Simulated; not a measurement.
# Ca2Ir2Tl6, LDA: a self-consistent calculation at fixed positions

Program: an electronic-structure code (development build), plane waves with its own PAW datasets. The cell is a known structure type with other elements put in, at an estimated volume. It was generated, and needn't be a real material.

## Input

Lengths are in Å, energies in eV and positions fractional. Keys for the starting density, mixing and convergence are left out.

```yaml
crystal:
  lattice:
    - [3.982504, 0.0, 0.0]
    - [1.991252, -6.241959, 0.0]
    - [0.0, 0.0, -9.239783]
  atoms:
    - { symbol: Ca, position: [0.7492, 0.5016, 0.75] }
    - { symbol: Ca, position: [0.2508, 0.4984, 0.25] }
    - { symbol: Ir, position: [0.0, 0.0, 0.0] }
    - { symbol: Ir, position: [0.0, 0.0, 0.5] }
    - { symbol: Tl, position: [0.0779, 0.8442, 0.75] }
    - { symbol: Tl, position: [0.9221, 0.1558, 0.25] }
    - { symbol: Tl, position: [0.3658, 0.2684, 0.5548] }
    - { symbol: Tl, position: [0.6342, 0.7316, 0.0548] }
    - { symbol: Tl, position: [0.6342, 0.7316, 0.4452] }
    - { symbol: Tl, position: [0.3658, 0.2684, 0.9452] }
kpoints:
  mp_grid: { grid: [5, 3, 2], shift: [0.5, 0.0, 0.0] }
magnetization:
  spin_polarized: false
scf:
  occupations: { method: methfessel_paxton, width: 0.0185 }
  lower_state_search: "off"
hamiltonian:
  pseudopotentials: { kind: paw }
  xc: lda
basis:
  ecutwfc: 420
```

## Result

- Free energy: -93749.5953 eV per cell, -9374.9595 eV per atom (its zero depends on the PAW datasets)
- Energy extrapolated to zero smearing: -93749.5954 eV per cell
- Valence electrons: 132
- k-points at the start of the run: 16
- Spin: not polarised

Electrons near each atom are the smooth valence density's integral over a sphere (radii in Å: Ca 1.40, Ir 1.40, Tl 1.40). The spheres may overlap, only waves up to 11 Å⁻¹ are summed, and the values aren't ionic charges.

| Atom | Electrons |
|---|---|
| Ca 1 | 8.60 |
| Ca 2 | 8.60 |
| Ir 3 | 16.26 |
| Ir 4 | 16.26 |
| Tl 5 | 11.61 |
| Tl 6 | 11.61 |
| Tl 7 | 11.49 |
| Tl 8 | 11.49 |
| Tl 9 | 11.49 |
| Tl 10 | 11.49 |

Long-wave Fourier components of the smooth valence density, as its integral over the cell times exp(-iG·r), in electrons:

| h k l | d, Å | Re | Im |
|---|---|---|---|
| 0 1 0 | 6.242 | 20.2 | 0.00 |
| 0 1 1 | 5.172 | -3.33 | 0.00 |
| 0 1 -1 | 5.172 | 3.33 | 0.00 |
| 0 0 2 | 4.620 | 22.8 | 0.00 |
| 1 0 0 | 3.794 | 16.6 | 0.00 |
| 1 1 0 | 3.794 | 16.6 | 0.00 |
| 0 1 2 | 3.713 | 24.6 | 0.00 |
| 0 1 -2 | 3.713 | 24.6 | 0.00 |
| 1 0 1 | 3.510 | 3.19 | 0.00 |
| 1 0 -1 | 3.510 | -3.19 | 0.00 |
| 1 1 1 | 3.510 | -3.20 | 0.00 |
| 1 1 -1 | 3.510 | 3.20 | 0.00 |
| 0 2 0 | 3.121 | -1.02 | 0.00 |
| 0 2 1 | 2.957 | -14.5 | 0.00 |

This state isn't known to be the ground state.
